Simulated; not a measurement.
# PdSb4, a composed functional: a self-consistent calculation at fixed positions

Program: an electronic-structure code (development build), plane waves with its own PAW datasets. The cell is a known structure type with other elements put in, then strained and with its atoms displaced. It was generated, and needn't be a real material.

## Input

Lengths are in Å, energies in eV and positions fractional. Keys for the starting density, mixing and convergence are left out.

```yaml
crystal:
  lattice:
    - [-3.307021, 3.036345, 3.185717]
    - [3.157226, -3.085614, 3.085191]
    - [3.091564, 2.870157, -3.234986]
  atoms:
    - { symbol: Pd, position: [0.979907, 0.006192, 0.016326] }
    - { symbol: Sb, position: [0.484034, 0.491642, 0.50549] }
    - { symbol: Sb, position: [0.499122, 0.002706, 0.992552] }
    - { symbol: Sb, position: [0.013153, 0.003026, 0.499301] }
    - { symbol: Sb, position: [0.007523, 0.521542, 0.018618] }
kpoints:
  mp_grid: { grid: [4, 4, 4], shift: [0.0, 0.0, 0.0] }
magnetization:
  spin_polarized: false
scf:
  occupations: { method: fermi_dirac }
  lower_state_search: "off"
hamiltonian:
  pseudopotentials: { kind: paw }
  xc: { exchange: rpbe, correlation: lyp }
basis:
  ecutwfc: 420
```

## Result

- Free energy: -32931.3411 eV per cell, -6586.2682 eV per atom (its zero depends on the PAW datasets)
- Energy extrapolated to zero smearing: -32931.2939 eV per cell
- Valence electrons: 78
- k-points at the start of the run: 36
- Spin: not polarised

Electrons near each atom are the smooth valence density's integral over a sphere (radii in Å: Pd 1.40, Sb 1.40). The spheres may overlap, only waves up to 11 Å⁻¹ are summed, and the values aren't ionic charges.

| Atom | Electrons |
|---|---|
| Pd 1 | 17.85 |
| Sb 2 | 13.31 |
| Sb 3 | 13.20 |
| Sb 4 | 13.26 |
| Sb 5 | 13.22 |

Long-wave Fourier components of the smooth valence density, as its integral over the cell times exp(-iG·r), in electrons:

| h k l | d, Å | Re | Im |
|---|---|---|---|
| 1 0 -1 | 4.530 | 14.2 | 7.16 |
| 1 -1 0 | 4.444 | 14.4 | 0.96 |
| 0 1 -1 | 4.334 | 14.3 | 1.66 |
| 0 1 0 | 4.314 | 14.5 | -0.04 |
| 1 0 0 | 4.253 | 14.2 | -0.82 |
| 0 0 1 | 4.137 | 14.0 | -1.90 |
| 1 1 -1 | 3.132 | -24.7 | 2.70 |
| 1 -1 -1 | 3.116 | -24.8 | 1.43 |
| 1 -1 1 | 2.947 | -23.5 | 0.76 |
| 2 -1 -1 | 2.622 | 9.68 | 5.27 |
| 2 0 -1 | 2.586 | 9.94 | 3.01 |
| 1 1 -2 | 2.554 | 9.56 | 4.21 |
| 1 -2 0 | 2.553 | 9.75 | 3.17 |
| 0 2 -1 | 2.536 | 10.0 | -2.26 |

This state isn't known to be the ground state.
